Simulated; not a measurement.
# F6MoCs, PBE with spin-orbit coupling: a self-consistent calculation at fixed positions

Program: an electronic-structure code (development build), plane waves with its own PAW datasets. The cell is a known structure type with other elements put in, at an estimated volume. It was generated, and needn't be a real material.

## Input

Lengths are in Å, energies in eV and positions fractional. Keys for the starting density, mixing and convergence are left out.

```yaml
crystal:
  lattice:
    - [0.0, 4.395857, 4.395857]
    - [4.395857, 0.0, 4.395857]
    - [4.395857, 4.395857, 0.0]
  atoms:
    - { symbol: F, position: [0.788, 0.212, 0.212] }
    - { symbol: F, position: [0.212, 0.788, 0.212] }
    - { symbol: F, position: [0.212, 0.788, 0.788] }
    - { symbol: F, position: [0.788, 0.212, 0.788] }
    - { symbol: F, position: [0.212, 0.212, 0.788] }
    - { symbol: F, position: [0.788, 0.788, 0.212] }
    - { symbol: Mo, position: [0.0, 0.0, 0.0], spin: 2, spin_axis: [0.84055, 0.4659, 0.27644] }
    - { symbol: Cs, position: [0.5, 0.5, 0.5] }
kpoints:
  mp_grid: { grid: [4, 4, 4], shift: [0.0, 0.0, 0.0] }
magnetization:
  noncollinear: true
  spin_orbit: true
scf:
  occupations: { method: gaussian, width: 0.2393 }
hamiltonian:
  pseudopotentials: { kind: paw_fr }
  xc: pbe
basis:
  ecutwfc: 420
```

## Result

- Free energy: -15485.7171 eV per cell, -1935.7146 eV per atom (its zero depends on the PAW datasets)
- Energy extrapolated to zero smearing: -15485.6305 eV per cell
- Valence electrons: 65
- k-points at the start of the run: 36
- Spin: spinor wavefunctions
- Total spin moment of the cell: about (0.8, 0.5, 0.3) μB

Electrons near each atom are the smooth valence density's integral over a sphere (radii in Å: F 0.96, Mo 1.40, Cs 1.40). The spheres may overlap, only waves up to 11 Å⁻¹ are summed, and the values aren't ionic charges. The spin moments are the program's own, under a smooth weight round each atom that overlaps its neighbours', so an atom can show some of a neighbour's spin and they needn't add up to the total.

| Atom | Electrons | Spin moment (x, y, z), μB |
|---|---|---|
| F 1 | 6.75 | 0.07, 0.04, 0.02 |
| F 2 | 6.75 | 0.07, 0.04, 0.02 |
| F 3 | 6.75 | 0.07, 0.04, 0.02 |
| F 4 | 6.75 | 0.07, 0.04, 0.02 |
| F 5 | 6.75 | 0.07, 0.04, 0.03 |
| F 6 | 6.75 | 0.07, 0.04, 0.03 |
| Mo 7 | 14.01 | 0.57, 0.32, 0.19 |
| Cs 8 | 6.85 | 0.00, 0.00, 0.00 |

Long-wave Fourier components of the smooth valence density, as its integral over the cell times exp(-iG·r), in electrons:

| h k l | d, Å | Re | Im |
|---|---|---|---|
| 0 0 1 | 5.076 | 13.9 | 0.00 |
| 0 1 0 | 5.076 | 13.9 | 0.00 |
| 1 0 0 | 5.076 | 13.9 | 0.00 |
| 1 1 1 | 5.076 | 13.9 | 0.00 |
| 0 1 1 | 4.396 | 29.1 | 0.00 |
| 1 0 1 | 4.396 | 29.1 | 0.00 |
| 1 1 0 | 4.396 | 29.1 | 0.00 |
| 0 1 -1 | 3.108 | 2.33 | 0.00 |
| 1 0 -1 | 3.108 | 2.33 | 0.00 |
| 1 1 2 | 3.108 | 2.33 | 0.00 |
| 1 2 1 | 3.108 | 2.33 | 0.00 |
| 1 -1 0 | 3.108 | 2.33 | 0.00 |
| 2 1 1 | 3.108 | 2.33 | 0.00 |
| 0 1 2 | 2.651 | 2.42 | 0.00 |

This state isn't known to be the ground state.
